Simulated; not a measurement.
# B2Rb6P3, PBE: a self-consistent calculation at fixed positions

Program: an electronic-structure code (development build), plane waves with its own PAW datasets. The cell is a crystal's, with a point defect. It was generated, and needn't be a real material.

## Input

Lengths are in Å, energies in eV and positions fractional. Keys for the starting density, mixing and convergence are left out.

```yaml
crystal:
  lattice:
    - [4.764241, 4.625694, -0.011012]
    - [4.75735, -4.618575, -0.001049]
    - [3.310076, 0.011987, -8.835051]
  atoms:
    - { symbol: B, position: [0.215777, 0.795831, 0.756277] }
    - { symbol: B, position: [0.781253, 0.210337, 0.255489] }
    - { symbol: Rb, position: [0.162652, 0.827428, 0.256467] }
    - { symbol: Rb, position: [0.842966, 0.128304, 0.756972] }
    - { symbol: P, position: [0.083306, 0.668686, 0.647238] }
    - { symbol: P, position: [0.333334, 0.868218, 0.862143] }
    - { symbol: P, position: [0.896535, 0.337548, 0.348746] }
    - { symbol: Rb, position: [0.335903, 0.241664, 0.488088] }
    - { symbol: Rb, position: [0.745827, 0.656109, 0.024363] }
    - { symbol: Rb, position: [0.664188, 0.757767, 0.505398] }
    - { symbol: Rb, position: [0.242577, 0.360192, 0.97512] }
kpoints:
  mp_grid: { grid: [3, 3, 2], shift: [0.5, 0.5, 0.5] }
magnetization:
  spin_polarized: false
scf:
  occupations: { method: fermi_dirac }
  lower_state_search: "off"
hamiltonian:
  pseudopotentials: { kind: paw }
  xc: pbe
basis:
  ecutwfc: 420
```

## Result

- Free energy: -22183.1869 eV per cell, -2016.6534 eV per atom (its zero depends on the PAW datasets)
- Energy extrapolated to zero smearing: -22183.0850 eV per cell
- Valence electrons: 75
- k-points at the start of the run: 9
- Spin: not polarised

Electrons near each atom are the smooth valence density's integral over a sphere (radii in Å: B 1.15, Rb 1.40, P 1.39). The spheres may overlap, only waves up to 11 Å⁻¹ are summed, and the values aren't ionic charges.

| Atom | Electrons |
|---|---|
| B 1 | 3.30 |
| B 2 | 2.76 |
| Rb 3 | 7.46 |
| Rb 4 | 7.46 |
| P 5 | 4.55 |
| P 6 | 4.96 |
| P 7 | 4.77 |
| Rb 8 | 7.47 |
| Rb 9 | 7.46 |
| Rb 10 | 7.47 |
| Rb 11 | 7.47 |

Long-wave Fourier components of the smooth valence density, as its integral over the cell times exp(-iG·r), in electrons:

| h k l | d, Å | Re | Im |
|---|---|---|---|
| 0 0 1 | 8.831 | -2.62 | 3.09 |
| 1 0 0 | 6.418 | 6.47 | -3.25 |
| 0 1 0 | 6.414 | 0.49 | 4.74 |
| 1 0 1 | 5.965 | 3.09 | -2.95 |
| 0 1 1 | 5.951 | -5.41 | 5.53 |
| 1 1 1 | 4.699 | -2.60 | -1.58 |
| 0 1 -1 | 4.661 | -3.84 | -1.61 |
| 1 0 -1 | 4.657 | 1.21 | -1.13 |
| 1 -1 0 | 4.622 | 1.99 | 0.25 |
| 1 1 0 | 4.456 | -2.76 | -1.43 |
| 0 0 2 | 4.415 | 4.55 | 4.94 |
| 1 0 2 | 4.168 | -9.91 | -1.09 |
| 0 1 2 | 4.159 | -6.36 | 1.81 |
| 1 -1 1 | 4.099 | -6.52 | 0.54 |

This state isn't known to be the ground state.
